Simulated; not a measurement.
# Li2H8P2Ni2, LDA: a self-consistent calculation at fixed positions

Program: an electronic-structure code (development build), plane waves with its own PAW datasets. The cell is a known structure type with other elements put in, then strained and with its atoms displaced. It was generated, and needn't be a real material.

## Input

Lengths are in Å, energies in eV and positions fractional. Keys for the starting density, mixing and convergence are left out.

```yaml
crystal:
  lattice:
    - [2.631418, 4.023705, 0.166726]
    - [2.710881, -4.076092, -0.090745]
    - [-0.086844, -0.194013, -6.040632]
  atoms:
    - { symbol: Li, position: [0.652088, 0.301701, 0.748847] }
    - { symbol: Li, position: [0.300949, 0.674573, 0.237862] }
    - { symbol: H, position: [0.233343, 0.75188, 0.961373] }
    - { symbol: H, position: [0.729855, 0.218849, 0.466928] }
    - { symbol: H, position: [0.738431, 0.232146, 0.023319] }
    - { symbol: H, position: [0.233786, 0.752184, 0.534142] }
    - { symbol: P, position: [0.346343, 0.642616, 0.744695] }
    - { symbol: P, position: [0.631659, 0.358527, 0.237107] }
    - { symbol: H, position: [0.689576, 0.78321, 0.747881] }
    - { symbol: H, position: [0.300811, 0.22658, 0.255368] }
    - { symbol: H, position: [0.766713, 0.691322, 0.249831] }
    - { symbol: H, position: [0.252892, 0.332699, 0.756277] }
    - { symbol: Ni, position: [0.993335, 0.980535, 0.00365] }
    - { symbol: Ni, position: [0.985941, 0.016055, 0.504202] }
kpoints:
  mp_grid: { grid: [4, 4, 3], shift: [0.5, 0.5, 0.0] }
magnetization:
  spin_polarized: false
scf:
  occupations: { method: fermi_dirac, width: 0.1039 }
  lower_state_search: "off"
hamiltonian:
  pseudopotentials: { kind: paw }
  xc: lda
basis:
  ecutwfc: 420
```

## Result

- Free energy: -13520.4767 eV per cell, -965.7483 eV per atom (its zero depends on the PAW datasets)
- Energy extrapolated to zero smearing: -13520.4028 eV per cell
- Valence electrons: 60
- k-points at the start of the run: 24
- Spin: not polarised

Electrons near each atom are the smooth valence density's integral over a sphere (radii in Å: Li 1.40, H 0.66, P 1.39, Ni 1.38). The spheres may overlap, only waves up to 11 Å⁻¹ are summed, and the values aren't ionic charges.

| Atom | Electrons |
|---|---|
| Li 1 | 2.79 |
| Li 2 | 2.76 |
| H 3 | 0.64 |
| H 4 | 0.64 |
| H 5 | 0.63 |
| H 6 | 0.67 |
| P 7 | 5.06 |
| P 8 | 4.91 |
| H 9 | 0.65 |
| H 10 | 0.67 |
| H 11 | 0.66 |
| H 12 | 0.73 |
| Ni 13 | 17.35 |
| Ni 14 | 17.34 |

Long-wave Fourier components of the smooth valence density, as its integral over the cell times exp(-iG·r), in electrons:

| h k l | d, Å | Re | Im |
|---|---|---|---|
| 0 0 1 | 6.029 | 0.38 | 0.17 |
| 0 1 0 | 4.500 | 25.6 | 0.26 |
| 1 0 0 | 4.413 | 25.1 | 1.49 |
| 1 -1 0 | 4.043 | 26.0 | 1.37 |
| 1 0 -1 | 3.667 | -0.89 | -0.37 |
| 0 1 1 | 3.625 | -0.88 | 3.47 |
| 0 1 -1 | 3.587 | 0.36 | 2.97 |
| 1 0 1 | 3.464 | 0.64 | -0.95 |
| 1 -1 -1 | 3.462 | 2.91 | -3.88 |
| 1 -1 1 | 3.262 | -2.46 | -4.11 |
| 0 0 2 | 3.015 | 20.0 | -1.88 |
| 1 1 0 | 2.670 | 31.7 | 3.43 |
| 1 0 -2 | 2.561 | 28.2 | 3.01 |
| 0 1 2 | 2.517 | 28.0 | -0.63 |

This state isn't known to be the ground state.
